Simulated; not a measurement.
# Pt5SbCd, r2SCAN0: a self-consistent calculation at fixed positions

Program: an electronic-structure code (development build), plane waves with its own PAW datasets. The cell is a known structure type with other elements put in, then strained and with its atoms displaced. It was generated, and needn't be a real material.

## Input

Lengths are in Å, energies in eV and positions fractional. Keys for the starting density, mixing and convergence are left out.

```yaml
crystal:
  lattice:
    - [4.170893, 0.027111, -0.022385]
    - [0.027111, 4.131842, 0.007594]
    - [-0.040386, 0.013701, 7.571084]
  atoms:
    - { symbol: Pt, position: [0.975452, 0.523592, 0.303905] }
    - { symbol: Pt, position: [0.512497, 0.028358, 0.274339] }
    - { symbol: Pt, position: [0.999948, 0.485479, 0.733346] }
    - { symbol: Pt, position: [0.506464, 0.973245, 0.721826] }
    - { symbol: Pt, position: [0.023188, 0.006127, 0.997008] }
    - { symbol: Sb, position: [0.993493, 0.01083, 0.506583] }
    - { symbol: Cd, position: [0.507582, 0.491431, 0.998974] }
kpoints:
  mp_grid: { grid: [3, 3, 1], shift: [0, 0, 0] }
magnetization:
  spin_polarized: false
scf:
  occupations: { method: cold, width: 0.0879 }
hamiltonian:
  pseudopotentials: { kind: paw }
  xc: r2scan0
basis:
  ecutwfc: 500
```

## Result

The hybrid ran on the mesh above. Its free energy and density were then corrected to a 4×4×3 mesh, by adding the change that an r2SCAN run showed between the two meshes.

- Free energy: -77435.1065 eV per cell, -11062.1581 eV per atom (its zero depends on the PAW datasets)
- Valence electrons: 125
- k-points at the start of the run: 5
- Spin: not polarised

Electrons near each atom are the smooth valence density's integral over a sphere (radii in Å: Pt 1.40, Sb 1.40, Cd 1.40). The spheres may overlap, only waves up to 11 Å⁻¹ are summed, and the values aren't ionic charges.

| Atom | Electrons |
|---|---|
| Pt 1 | 17.01 |
| Pt 2 | 16.95 |
| Pt 3 | 17.00 |
| Pt 4 | 16.99 |
| Pt 5 | 16.88 |
| Sb 6 | 13.39 |
| Cd 7 | 18.74 |

Long-wave Fourier components of the smooth valence density, as its integral over the cell times exp(-iG·r), in electrons:

| h k l | d, Å | Re | Im |
|---|---|---|---|
| 0 0 1 | 7.571 | 8.96 | 1.77 |
| 1 0 0 | 4.170 | 8.41 | 2.97 |
| 0 1 0 | 4.132 | 8.38 | -1.50 |
| 0 0 2 | 3.785 | -8.66 | 4.69 |
| 1 0 -1 | 3.670 | -16.3 | -3.84 |
| 1 0 1 | 3.636 | -11.5 | -1.07 |
| 0 1 1 | 3.632 | -12.3 | -1.36 |
| 0 1 -1 | 3.621 | -9.64 | -0.95 |
| 1 1 0 | 2.954 | -9.86 | -1.79 |
| 1 -1 0 | 2.916 | -9.34 | -2.57 |
| 1 0 -2 | 2.818 | 8.04 | -7.19 |
| 0 1 2 | 2.796 | 4.35 | -6.92 |
| 1 0 2 | 2.788 | 5.93 | 1.29 |
| 0 1 -2 | 2.786 | 4.41 | 3.35 |

This state isn't known to be the ground state.
